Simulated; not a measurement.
# LiIrF6, PBE: a self-consistent calculation at fixed positions

Program: an electronic-structure code (development build), plane waves with its own PAW datasets. The cell is strained, with displaced atoms. It was generated, and needn't be a real material.

## Input

Lengths are in Å, energies in eV and positions fractional. Keys for the starting density, mixing and convergence are left out.

```yaml
crystal:
  lattice:
    - [2.585164, 4.381174, -0.000687]
    - [-2.533298, 4.351229, -0.009415]
    - [-2.542754, 1.435191, 4.563757]
  atoms:
    - { symbol: Li, position: [0.504874, 0.985346, 0.528222] }
    - { symbol: Ir, position: [0.023027, 0.962522, 0.008801] }
    - { symbol: F, position: [0.294146, 0.054386, 0.835593] }
    - { symbol: F, position: [0.627788, 0.481513, 0.752329] }
    - { symbol: F, position: [0.915635, 0.861465, 0.816924] }
    - { symbol: F, position: [0.784313, 0.871218, 0.244764] }
    - { symbol: F, position: [0.292709, 0.56091, 0.193247] }
    - { symbol: F, position: [0.100949, 0.198343, 0.212013] }
kpoints:
  mp_grid: { grid: [4, 5, 4], shift: [0.5, 0.5, 0.5] }
magnetization:
  spin_polarized: false
scf:
  occupations: { method: fermi_dirac }
  lower_state_search: "off"
hamiltonian:
  pseudopotentials: { kind: paw }
  xc: pbe
basis:
  ecutwfc: 420
```

## Result

- Free energy: -16981.2073 eV per cell, -2122.6509 eV per atom (its zero depends on the PAW datasets)
- Energy extrapolated to zero smearing: -16981.0467 eV per cell
- Valence electrons: 62
- k-points at the start of the run: 40
- Spin: not polarised

Electrons near each atom are the smooth valence density's integral over a sphere (radii in Å: Li 1.40, Ir 1.40, F 0.96). The spheres may overlap, only waves up to 11 Å⁻¹ are summed, and the values aren't ionic charges.

| Atom | Electrons |
|---|---|
| Li 1 | 2.95 |
| Ir 2 | 19.48 |
| F 3 | 6.81 |
| F 4 | 6.70 |
| F 5 | 7.18 |
| F 6 | 6.78 |
| F 7 | 7.22 |
| F 8 | 6.67 |

Long-wave Fourier components of the smooth valence density, as the integral over the cell of the density times exp(-iG·r), in electrons:

| h k l | d, Å | Re | Im |
|---|---|---|---|
| 0 0 1 | 4.570 | 20.4 | -1.20 |
| 1 0 0 | 4.225 | 14.0 | -3.61 |
| 0 1 1 | 4.178 | 12.2 | 4.17 |
| 1 1 0 | 4.163 | 10.6 | 1.96 |
| 1 0 -1 | 3.723 | 20.1 | 0.49 |
| 0 1 0 | 3.706 | 17.0 | 5.45 |
| 1 1 1 | 3.679 | 19.1 | 4.85 |
| 1 0 1 | 2.715 | 7.41 | -10.5 |
| 1 1 -1 | 2.699 | 4.18 | -1.74 |
| 0 1 2 | 2.697 | 7.36 | 7.33 |
| 1 -1 -1 | 2.559 | -7.10 | -3.22 |
| 2 1 0 | 2.543 | -0.94 | 4.43 |
| 1 2 1 | 2.517 | -1.88 | 4.54 |
| 1 0 -2 | 2.331 | 5.28 | -3.08 |

This state isn't known to be the ground state.
